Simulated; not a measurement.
# Tl2Au6Rb4, PBE: a self-consistent calculation at fixed positions

Program: an electronic-structure code (development build), plane waves with its own PAW datasets. The cell is a slab in vacuum. It was generated, and needn't be a real material.

## Input

Lengths are in Å, energies in eV and positions fractional. Keys for the starting density, mixing and convergence are left out.

```yaml
crystal:
  lattice:
    - [11.001645, 0.0, 0.0]
    - [0.385886, -5.405853, 0.0]
    - [0.0, 0.0, 15.50656]
  atoms:
    - { symbol: Tl, position: [0.241277, 0.172092, 0.29389] }
    - { symbol: Tl, position: [0.139537, 0.745167, 0.23788] }
    - { symbol: Au, position: [0.659199, 0.218372, 0.12233] }
    - { symbol: Au, position: [0.483487, 0.229794, 0.26394] }
    - { symbol: Au, position: [0.140034, 0.727551, 0.080395] }
    - { symbol: Au, position: [0.914226, 0.732168, 0.268907] }
    - { symbol: Au, position: [0.706409, 0.965713, 0.269188] }
    - { symbol: Au, position: [0.700653, 0.488668, 0.268827] }
    - { symbol: Rb, position: [0.304091, 0.265086, 0.053593] }
    - { symbol: Rb, position: [0.462302, 0.758601, 0.145643] }
    - { symbol: Rb, position: [0.987934, 0.248107, 0.158145] }
    - { symbol: Rb, position: [0.816257, 0.762083, 0.049648] }
kpoints:
  mp_grid: { grid: [2, 4, 1], shift: [0.5, 0.0, 0.0] }
magnetization:
  spin_polarized: false
scf:
  occupations: { method: methfessel_paxton, width: 0.1739 }
  lower_state_search: "off"
hamiltonian:
  pseudopotentials: { kind: paw }
  xc: pbe
basis:
  ecutwfc: 420
```

## Result

- Free energy: -114851.6313 eV per cell, -9570.9693 eV per atom (its zero depends on the PAW datasets)
- Energy extrapolated to zero smearing: -114851.6279 eV per cell
- Valence electrons: 176
- k-points at the start of the run: 4
- Spin: not polarised

Electrons near each atom are the smooth valence density's integral over a sphere (radii in Å: Tl 1.40, Au 1.40, Rb 1.40). The spheres may overlap, only waves up to 11 Å⁻¹ are summed, and the values aren't ionic charges.

| Atom | Electrons |
|---|---|
| Tl 1 | 11.31 |
| Tl 2 | 11.59 |
| Au 3 | 17.84 |
| Au 4 | 17.82 |
| Au 5 | 17.95 |
| Au 6 | 17.95 |
| Au 7 | 17.95 |
| Au 8 | 17.86 |
| Rb 9 | 7.48 |
| Rb 10 | 7.49 |
| Rb 11 | 7.51 |
| Rb 12 | 7.47 |

Long-wave Fourier components of the smooth valence density, as its integral over the cell times exp(-iG·r), in electrons:

| h k l | d, Å | Re | Im |
|---|---|---|---|
| 0 0 1 | 15.507 | 45.1 | -141 |
| 1 0 0 | 10.974 | -1.95 | 20.7 |
| 1 0 1 | 8.958 | 28.0 | 0.42 |
| 1 0 -1 | 8.958 | -18.8 | -9.75 |
| 0 0 2 | 7.753 | -73.0 | -36.7 |
| 1 0 2 | 6.332 | 5.97 | -29.0 |
| 1 0 -2 | 6.332 | 12.5 | -24.0 |
| 2 0 0 | 5.487 | -22.7 | -29.6 |
| 0 1 0 | 5.406 | 5.69 | 3.75 |
| 2 0 1 | 5.173 | -28.8 | 0.02 |
| 2 0 -1 | 5.173 | 17.1 | -28.1 |
| 0 0 3 | 5.169 | 11.0 | 34.8 |
| 0 1 1 | 5.105 | -0.72 | -0.08 |
| 0 1 -1 | 5.105 | -0.91 | 11.1 |

This state isn't known to be the ground state.
